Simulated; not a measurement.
# Cl4S4Hg6, RPBE: a self-consistent calculation at fixed positions

Program: an electronic-structure code (development build), plane waves with its own PAW datasets. The cell is a slab in vacuum. It was generated, and needn't be a real material.

## Input

Lengths are in Å, energies in eV and positions fractional. Keys for the starting density, mixing and convergence are left out.

```yaml
crystal:
  lattice:
    - [7.694985, 0.0, 0.0]
    - [-2.433902, -7.019855, 0.0]
    - [0.0, 0.0, 22.23110311]
  atoms:
    - { symbol: Cl, position: [0.698173, 0.718748, 0.55084623] }
    - { symbol: Cl, position: [0.392205, 0.943869, 0.39480093] }
    - { symbol: Cl, position: [0.954622, 0.459384, 0.3823472] }
    - { symbol: Cl, position: [0.173636, 0.151193, 0.53609544] }
    - { symbol: S, position: [0.456323, 0.458931, 0.40414059] }
    - { symbol: S, position: [0.902676, 0.940396, 0.398083] }
    - { symbol: S, position: [0.697389, 0.215533, 0.52606589] }
    - { symbol: S, position: [0.180424, 0.661228, 0.53517942] }
    - { symbol: Hg, position: [0.845665, 0.132675, 0.6060889] }
    - { symbol: Hg, position: [0.001925, 0.77343, 0.46070106] }
    - { symbol: Hg, position: [0.070179, 0.799696, 0.6176528] }
    - { symbol: Hg, position: [0.528792, 0.338522, 0.59096377] }
    - { symbol: Hg, position: [0.159164, 0.210892, 0.40884395] }
    - { symbol: Hg, position: [0.456512, 0.920147, 0.52033281] }
kpoints:
  mp_grid: { grid: [3, 3, 1], shift: [0.5, 0.0, 0.0] }
magnetization:
  spin_polarized: false
scf:
  occupations: { method: methfessel_paxton, width: 0.0227 }
  lower_state_search: "off"
hamiltonian:
  pseudopotentials: { kind: paw }
  xc: rpbe
efield:
  axis: 3
  dipole_correction: true
basis:
  ecutwfc: 420
```

## Result

- Free energy: -90921.0325 eV per cell, -6494.3595 eV per atom (its zero depends on the PAW datasets)
- Energy extrapolated to zero smearing: -90921.0323 eV per cell
- Valence electrons: 172
- k-points at the start of the run: 5
- Spin: not polarised

Electrons near each atom are the smooth valence density's integral over a sphere (radii in Å: Cl 1.28, S 1.32, Hg 1.40). The spheres may overlap, only waves up to 11 Å⁻¹ are summed, and the values aren't ionic charges.

| Atom | Electrons |
|---|---|
| Cl 1 | 6.17 |
| Cl 2 | 6.07 |
| Cl 3 | 6.07 |
| Cl 4 | 6.17 |
| S 5 | 4.94 |
| S 6 | 5.46 |
| S 7 | 5.46 |
| S 8 | 5.38 |
| Hg 9 | 18.55 |
| Hg 10 | 18.74 |
| Hg 11 | 18.51 |
| Hg 12 | 18.51 |
| Hg 13 | 18.61 |
| Hg 14 | 18.63 |

Long-wave Fourier components of the smooth valence density, as its integral over the cell times exp(-iG·r), in electrons:

| h k l | d, Å | Re | Im |
|---|---|---|---|
| 0 0 1 | 22.231 | -147 | 13.3 |
| 0 0 2 | 11.116 | 85.2 | -20.7 |
| 0 0 3 | 7.410 | -14.3 | 19.7 |
| 1 0 0 | 7.270 | 21.2 | -9.92 |
| 0 1 0 | 7.020 | 31.5 | -0.81 |
| 1 0 1 | 6.910 | -28.9 | 4.61 |
| 1 0 -1 | 6.910 | -0.90 | 13.7 |
| 0 1 1 | 6.694 | -29.6 | 3.92 |
| 0 1 -1 | 6.694 | -26.5 | -7.31 |
| 1 -1 0 | 6.158 | 2.16 | -25.4 |
| 1 0 2 | 6.085 | 22.7 | 4.29 |
| 1 0 -2 | 6.085 | -23.1 | -18.7 |
| 0 1 2 | 5.935 | 19.9 | 0.92 |
| 0 1 -2 | 5.935 | 19.0 | 16.3 |

This state isn't known to be the ground state.
